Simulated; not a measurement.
# Mo2O4, r2SCAN with spin-orbit coupling: a self-consistent calculation at fixed positions

Program: an electronic-structure code (development build), plane waves with its own PAW datasets. The cell is a known structure type with other elements put in, then strained and with its atoms displaced. It was generated, and needn't be a real material.

## Input

Lengths are in Å, energies in eV and positions fractional. Keys for the starting density, mixing and convergence are left out.

```yaml
crystal:
  lattice:
    - [4.868027, -0.065084, 0.021696]
    - [-0.065084, 4.949399, 0.089305]
    - [0.012366, 0.0509, 2.864683]
  atoms:
    - { symbol: Mo, position: [0.99907, 0.994924, 0.00436] }
    - { symbol: Mo, position: [0.498452, 0.501086, 0.510504] }
    - { symbol: O, position: [0.301576, 0.294486, 0.999058] }
    - { symbol: O, position: [0.199362, 0.796415, 0.507743] }
    - { symbol: O, position: [0.698704, 0.704595, 0.000399] }
    - { symbol: O, position: [0.799537, 0.197782, 0.486006] }
kpoints:
  mp_grid: { grid: [4, 4, 6], shift: [0.5, 0.0, 0.5] }
magnetization:
  noncollinear: true
  spin_orbit: true
scf:
  occupations: { method: fermi_dirac }
hamiltonian:
  pseudopotentials: { kind: paw_fr }
  xc: r2scan
basis:
  ecutwfc: 500
```

## Result

- Free energy: -12199.1068 eV per cell, -2033.1845 eV per atom (its zero depends on the PAW datasets)
- Energy extrapolated to zero smearing: -12199.0372 eV per cell
- Valence electrons: 52
- k-points at the start of the run: 48
- Spin: spinor wavefunctions, with every site's spin moment under 0.01 μB

Electrons near each atom are the smooth valence density's integral over a sphere (radii in Å: Mo 1.40, O 0.95). The spheres may overlap, only waves up to 11 Å⁻¹ are summed, and the values aren't ionic charges.

| Atom | Electrons |
|---|---|
| Mo 1 | 13.12 |
| Mo 2 | 13.12 |
| O 3 | 5.81 |
| O 4 | 5.78 |
| O 5 | 5.82 |
| O 6 | 5.76 |

Long-wave Fourier components of the smooth valence density, as the integral over the cell of the density times exp(-iG·r), in electrons:

| h k l | d, Å | Re | Im |
|---|---|---|---|
| 0 1 0 | 4.946 | 0.28 | 0.46 |
| 1 0 0 | 4.867 | -0.09 | -0.02 |
| 1 -1 0 | 3.516 | 19.2 | 0.01 |
| 1 1 0 | 3.423 | 18.7 | 0.55 |
| 0 0 1 | 2.863 | 0.03 | 0.12 |
| 0 1 1 | 2.518 | 7.34 | -0.55 |
| 1 0 1 | 2.478 | 7.85 | -0.52 |
| 0 2 0 | 2.473 | -0.58 | 0.04 |
| 1 0 -1 | 2.458 | 6.68 | 0.72 |
| 0 1 -1 | 2.440 | 7.92 | 0.71 |
| 2 0 0 | 2.433 | -0.23 | 0.16 |
| 1 -1 -1 | 2.241 | 12.3 | -0.67 |
| 1 1 1 | 2.231 | -12.6 | 0.07 |
| 1 -2 0 | 2.229 | -7.36 | -0.24 |

A later search on this cell and these settings reached a state 22 meV per atom lower, so the state above isn't the ground state.
